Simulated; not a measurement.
# Rh2Pb4, a composed functional: a self-consistent calculation at fixed positions

Program: an electronic-structure code (development build), plane waves with its own PAW datasets. The cell is strained, with displaced atoms. It was generated, and needn't be a real material.

## Input

Lengths are in Å, energies in eV and positions fractional. Keys for the starting density, mixing and convergence are left out.

```yaml
crystal:
  lattice:
    - [-3.383698, 3.292403, 2.972784]
    - [3.346168, -3.286724, 2.923328]
    - [3.374894, 3.277921, -2.966284]
  atoms:
    - { symbol: Rh, position: [0.229468, 0.244553, 0.003616] }
    - { symbol: Rh, position: [0.730071, 0.721276, 0.981134] }
    - { symbol: Pb, position: [0.666693, 0.146616, 0.821866] }
    - { symbol: Pb, position: [0.161598, 0.321707, 0.489748] }
    - { symbol: Pb, position: [0.320993, 0.82724, 0.16529] }
    - { symbol: Pb, position: [0.827124, 0.670088, 0.499761] }
kpoints:
  mp_grid: { grid: [3, 3, 2], shift: [0, 0, 0] }
magnetization:
  spin_polarized: false
scf:
  occupations: { method: gaussian, width: 0.0789 }
hamiltonian:
  pseudopotentials: { kind: paw }
  xc:
    exchange: pbe
    correlation: pbe
    exx: { coeff: 0.41, omega: 0.198 }
basis:
  ecutwfc: 420
```

## Result

The hybrid ran on the mesh above. Its free energy and density were then corrected to a 4×4×4 mesh, by adding the change that a PBE run showed between the two meshes.

- Free energy: -60463.0801 eV per cell, -10077.1800 eV per atom (its zero depends on the PAW datasets)
- Valence electrons: 90
- k-points at the start of the run: 10
- Spin: not polarised

Electrons near each atom are the smooth valence density's integral over a sphere (radii in Å: Rh 1.40, Pb 1.40). The spheres may overlap, only waves up to 11 Å⁻¹ are summed, and the values aren't ionic charges.

| Atom | Electrons |
|---|---|
| Rh 1 | 16.36 |
| Rh 2 | 16.34 |
| Pb 3 | 12.06 |
| Pb 4 | 12.05 |
| Pb 5 | 12.04 |
| Pb 6 | 12.05 |

Long-wave Fourier components of the smooth valence density, as its integral over the cell times exp(-iG·r), in electrons:

| h k l | d, Å | Re | Im |
|---|---|---|---|
| 1 -1 0 | 4.704 | 18.5 | 1.57 |
| 0 0 1 | 4.692 | 16.9 | 1.05 |
| 1 0 -1 | 4.460 | 3.84 | 0.12 |
| 0 1 0 | 4.404 | -0.44 | 0.44 |
| 1 0 0 | 4.392 | 0.68 | 0.00 |
| 0 1 -1 | 4.384 | -0.12 | -0.49 |
| 1 -1 -1 | 3.360 | 7.22 | 0.13 |
| 1 -1 1 | 3.285 | 5.85 | 1.25 |
| 1 1 -1 | 2.948 | 8.44 | -2.37 |
| 2 -1 -1 | 2.683 | -18.5 | 0.50 |
| 1 0 -2 | 2.677 | 21.7 | -0.64 |
| 1 -2 0 | 2.657 | -23.7 | 1.44 |
| 0 1 1 | 2.655 | 15.7 | 1.48 |
| 2 -1 0 | 2.649 | 19.5 | 0.79 |

This state isn't known to be the ground state.
